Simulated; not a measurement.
# ThAu2In, PBEsol: a self-consistent calculation at fixed positions

Program: an electronic-structure code (development build), plane waves with its own PAW datasets. The cell is strained, with displaced atoms. It was generated, and needn't be a real material.

## Input

Lengths are in Å, energies in eV and positions fractional. Keys for the starting density, mixing and convergence are left out.

```yaml
crystal:
  lattice:
    - [0.039168, 3.554434, 3.529957]
    - [3.490214, -0.001342, 3.570467]
    - [3.44605, 3.550781, 0.042821]
  atoms:
    - { symbol: Th, position: [0.535, 0.460175, 0.48185] }
    - { symbol: Au, position: [0.255771, 0.263411, 0.227186] }
    - { symbol: Au, position: [0.760366, 0.765903, 0.728868] }
    - { symbol: In, position: [0.009896, 0.005728, 0.971122] }
kpoints:
  mp_grid: { grid: [5, 5, 5], shift: [0.5, 0.5, 0.5] }
magnetization:
  spin_polarized: false
scf:
  occupations: { method: methfessel_paxton, width: 0.2729 }
  lower_state_search: "off"
hamiltonian:
  pseudopotentials: { kind: paw }
  xc: pbesol
basis:
  ecutwfc: 420
```

## Result

- Free energy: -44598.0891 eV per cell, -11149.5223 eV per atom (its zero depends on the PAW datasets)
- Energy extrapolated to zero smearing: -44598.0862 eV per cell
- Valence electrons: 63
- k-points at the start of the run: 63
- Spin: not polarised

Electrons near each atom are the smooth valence density's integral over a sphere (radii in Å: Th 1.40, Au 1.40, In 1.40). The spheres may overlap, only waves up to 11 Å⁻¹ are summed, and the values aren't ionic charges.

| Atom | Electrons |
|---|---|
| Th 1 | 8.61 |
| Au 2 | 17.98 |
| Au 3 | 17.98 |
| In 4 | 11.52 |

Long-wave Fourier components of the smooth valence density, as its integral over the cell times exp(-iG·r), in electrons:

| h k l | d, Å | Re | Im |
|---|---|---|---|
| 0 1 0 | 4.086 | 3.62 | -1.94 |
| 1 1 1 | 4.084 | 2.43 | -0.12 |
| 1 0 0 | 4.022 | 3.79 | 0.75 |
| 0 0 1 | 4.017 | 3.28 | 1.01 |
| 1 0 1 | 3.553 | -12.9 | -1.88 |
| 1 1 0 | 3.528 | -12.7 | 3.12 |
| 0 1 1 | 3.448 | -13.2 | 1.81 |
| 2 1 1 | 2.504 | 28.0 | -1.12 |
| 0 1 -1 | 2.503 | 27.4 | -5.47 |
| 1 2 1 | 2.496 | 27.7 | -0.68 |
| 1 -1 0 | 2.476 | 27.4 | -0.40 |
| 1 1 2 | 2.473 | 27.1 | 4.74 |
| 1 0 -1 | 2.437 | 26.4 | -5.70 |
| 1 -1 1 | 2.141 | 4.00 | 1.35 |

This state isn't known to be the ground state.
